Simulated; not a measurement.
# GeSe4SrLu2, PBE: a self-consistent calculation at fixed positions

Program: an electronic-structure code (development build), plane waves with its own PAW datasets. The cell is a known structure type with other elements put in, then strained and with its atoms displaced. It was generated, and needn't be a real material.

## Input

Lengths are in Å, energies in eV and positions fractional. Keys for the starting density, mixing and convergence are left out.

```yaml
crystal:
  lattice:
    - [-3.501678, 3.545518, 4.131227]
    - [3.539181, -3.539887, 4.158126]
    - [3.469468, 3.507676, -4.126474]
  atoms:
    - { symbol: Ge, position: [0.497435, 0.495947, 0.990506] }
    - { symbol: Se, position: [0.138356, 0.526038, 0.994478] }
    - { symbol: Se, position: [0.467732, 0.467137, 0.602895] }
    - { symbol: Se, position: [0.533213, 0.145949, 0.002522] }
    - { symbol: Se, position: [0.861477, 0.860722, 0.391466] }
    - { symbol: Sr, position: [0.006481, 0.001692, 0.008349] }
    - { symbol: Lu, position: [0.747923, 0.250834, 0.504024] }
    - { symbol: Lu, position: [0.251389, 0.748311, 0.500782] }
kpoints:
  mp_grid: { grid: [4, 4, 4], shift: [0.0, 0.5, 0.0] }
magnetization:
  spin_polarized: false
scf:
  occupations: { method: fermi_dirac }
  lower_state_search: "off"
hamiltonian:
  pseudopotentials: { kind: paw }
  xc: pbe
basis:
  ecutwfc: 420
```

## Result

- Free energy: -59187.1238 eV per cell, -7398.3905 eV per atom (its zero depends on the PAW datasets)
- Energy extrapolated to zero smearing: -59187.0492 eV per cell
- Valence electrons: 138
- k-points at the start of the run: 32
- Spin: not polarised

Electrons near each atom are the smooth valence density's integral over a sphere (radii in Å: Ge 1.40, Se 1.40, Sr 1.40, Lu 1.40). The spheres may overlap, only waves up to 11 Å⁻¹ are summed, and the values aren't ionic charges.

| Atom | Electrons |
|---|---|
| Ge 1 | 13.21 |
| Se 2 | 15.27 |
| Se 3 | 15.29 |
| Se 4 | 15.26 |
| Se 5 | 15.23 |
| Sr 6 | 8.00 |
| Lu 7 | 23.06 |
| Lu 8 | 23.03 |

Long-wave Fourier components of the smooth valence density, as its integral over the cell times exp(-iG·r), in electrons:

| h k l | d, Å | Re | Im |
|---|---|---|---|
| 0 1 0 | 5.376 | -15.1 | -1.35 |
| 1 0 0 | 5.375 | -14.5 | -0.41 |
| 0 1 -1 | 5.368 | -14.4 | 0.37 |
| 1 0 -1 | 5.328 | -13.4 | 0.19 |
| 1 -1 0 | 4.994 | -17.0 | -0.45 |
| 0 0 1 | 4.949 | -17.8 | 0.83 |
| 1 1 -1 | 4.144 | -47.1 | -0.64 |
| 1 -1 1 | 3.526 | 15.7 | -0.96 |
| 1 -1 -1 | 3.504 | 16.5 | 0.52 |
| 0 2 -1 | 3.198 | 47.2 | -34.2 |
| 1 1 0 | 3.189 | 48.1 | 36.0 |
| 2 0 -1 | 3.181 | 47.2 | -35.0 |
| 1 1 -2 | 3.166 | 48.8 | 36.3 |
| 1 -2 1 | 2.957 | 0.73 | -22.7 |

This state isn't known to be the ground state.
